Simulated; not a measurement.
# Cl8Ge4O4, PBE: a self-consistent calculation at fixed positions

Program: an electronic-structure code (development build), plane waves with its own PAW datasets. The cell is a known structure type with other elements put in, then strained and with its atoms displaced. It was generated, and needn't be a real material.

## Input

Lengths are in Å, energies in eV and positions fractional. Keys for the starting density, mixing and convergence are left out.

```yaml
crystal:
  lattice:
    - [6.10068, -0.007789, 0.00888]
    - [2.445578, 7.82848, 0.00867]
    - [1.285231, 1.49393, 8.081708]
  atoms:
    - { symbol: Cl, position: [0.435255, 0.711075, 0.111617] }
    - { symbol: Cl, position: [0.581294, 0.275347, 0.900382] }
    - { symbol: Cl, position: [0.877565, 0.876257, 0.21156] }
    - { symbol: Cl, position: [0.130777, 0.121582, 0.792277] }
    - { symbol: Ge, position: [0.105958, 0.687976, 0.109129] }
    - { symbol: Ge, position: [0.882194, 0.31142, 0.888706] }
    - { symbol: Cl, position: [0.301224, 0.117031, 0.328294] }
    - { symbol: Cl, position: [0.70263, 0.888372, 0.671467] }
    - { symbol: Cl, position: [0.741648, 0.328227, 0.428898] }
    - { symbol: Cl, position: [0.251771, 0.663997, 0.577762] }
    - { symbol: Ge, position: [0.021149, 0.342035, 0.242986] }
    - { symbol: Ge, position: [0.955536, 0.68147, 0.749103] }
    - { symbol: O, position: [0.086479, 0.498679, 0.218931] }
    - { symbol: O, position: [0.884413, 0.504932, 0.77184] }
    - { symbol: O, position: [0.05233, 0.697278, 0.932946] }
    - { symbol: O, position: [0.948997, 0.315919, 0.073492] }
kpoints:
  mp_grid: { grid: [3, 3, 3], shift: [0.5, 0.5, 0.5] }
magnetization:
  spin_polarized: false
scf:
  occupations: { method: fermi_dirac }
  lower_state_search: "off"
hamiltonian:
  pseudopotentials: { kind: paw }
  xc: pbe
basis:
  ecutwfc: 420
```

## Result

- Free energy: -28087.9379 eV per cell, -1755.4961 eV per atom (its zero depends on the PAW datasets)
- Energy extrapolated to zero smearing: -28087.9379 eV per cell
- Valence electrons: 136
- k-points at the start of the run: 14
- Spin: not polarised

Electrons near each atom are the smooth valence density's integral over a sphere (radii in Å: Cl 1.28, Ge 1.40, O 0.95). The spheres may overlap, only waves up to 11 Å⁻¹ are summed, and the values aren't ionic charges.

| Atom | Electrons |
|---|---|
| Cl 1 | 6.31 |
| Cl 2 | 6.45 |
| Cl 3 | 6.38 |
| Cl 4 | 6.34 |
| Ge 5 | 15.85 |
| Ge 6 | 15.34 |
| Cl 7 | 6.23 |
| Cl 8 | 6.36 |
| Cl 9 | 6.27 |
| Cl 10 | 6.27 |
| Ge 11 | 16.29 |
| Ge 12 | 15.05 |
| O 13 | 6.35 |
| O 14 | 6.05 |
| O 15 | 6.06 |
| O 16 | 6.05 |

Long-wave Fourier components of the smooth valence density, as its integral over the cell times exp(-iG·r), in electrons:

| h k l | d, Å | Re | Im |
|---|---|---|---|
| 0 0 1 | 8.079 | 28.5 | -0.27 |
| 0 1 0 | 7.700 | -28.0 | 0.80 |
| 0 1 1 | 6.164 | -19.8 | 1.74 |
| 1 0 0 | 5.798 | 55.7 | 3.49 |
| 1 1 0 | 5.392 | -10.2 | 0.16 |
| 0 1 -1 | 5.126 | -3.31 | -2.12 |
| 1 1 1 | 5.020 | 0.40 | 0.77 |
| 1 0 1 | 4.944 | 2.01 | -0.36 |
| 1 0 -1 | 4.507 | 38.9 | 1.33 |
| 1 -1 0 | 4.123 | -37.8 | -2.81 |
| 1 1 -1 | 4.091 | 7.69 | -1.46 |
| 0 0 2 | 4.039 | -26.5 | -2.05 |
| 0 1 2 | 3.881 | 38.3 | 1.02 |
| 0 2 0 | 3.850 | -35.5 | 1.00 |

This state isn't known to be the ground state.
